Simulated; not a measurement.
# Ni, r2SCAN: a self-consistent calculation at fixed positions

Program: an electronic-structure code (development build), plane waves with its own PAW datasets. The system is an isolated atom, molecule or cluster in a periodic box.

## Input

Lengths are in Å, energies in eV and positions fractional. Keys for the starting density, mixing and convergence are left out.

```yaml
crystal:
  lattice:
    - [9.751646, 0.0, 0.0]
    - [0.0, 10.994394, 0.0]
    - [0.0, 0.0, 11.45711]
  atoms:
    - { symbol: Ni, position: [0.186806, 0.958393, 0.975281] }
kpoints:
  mp_grid: { grid: [1, 1, 1], shift: [0.0, 0.0, 0.0] }
magnetization:
  spin_polarized: false
scf:
  occupations: { method: fermi_dirac }
  lower_state_search: "off"
hamiltonian:
  pseudopotentials: { kind: paw }
  xc: r2scan
basis:
  ecutwfc: 500
```

## Result

- Free energy: -5839.4577 eV per cell, -5839.4577 eV per atom (its zero depends on the PAW datasets)
- Energy extrapolated to zero smearing: -5839.2286 eV per cell
- Valence electrons: 18
- k-points at the start of the run: 1
- Spin: not polarised

Electrons near each atom are the smooth valence density's integral over a sphere (radii in Å: Ni 1.38). The spheres may overlap, only waves up to 11 Å⁻¹ are summed, and the values aren't ionic charges.

| Atom | Electrons |
|---|---|
| Ni 1 | 16.84 |

Long-wave Fourier components of the smooth valence density, as its integral over the cell times exp(-iG·r), in electrons:

| h k l | d, Å | Re | Im |
|---|---|---|---|
| 0 0 1 | 11.457 | 17.4 | 2.72 |
| 0 1 0 | 10.994 | 16.9 | 4.53 |
| 1 0 0 | 9.752 | 6.73 | -16.1 |
| 0 1 1 | 7.933 | 15.7 | 6.93 |
| 0 1 -1 | 7.933 | 17.0 | 1.81 |
| 1 0 1 | 7.426 | 8.92 | -14.5 |
| 1 0 -1 | 7.426 | 4.07 | -16.5 |
| 1 1 0 | 7.295 | 10.4 | -13.4 |
| 1 -1 0 | 7.295 | 2.30 | -16.8 |
| 1 1 1 | 6.154 | 12.1 | -11.4 |
| 1 1 -1 | 6.154 | 8.01 | -14.6 |
| 1 -1 1 | 6.154 | 4.77 | -15.9 |
| 1 -1 -1 | 6.154 | -0.33 | -16.6 |
| 0 0 2 | 5.729 | 15.7 | 5.02 |

This state isn't known to be the ground state.
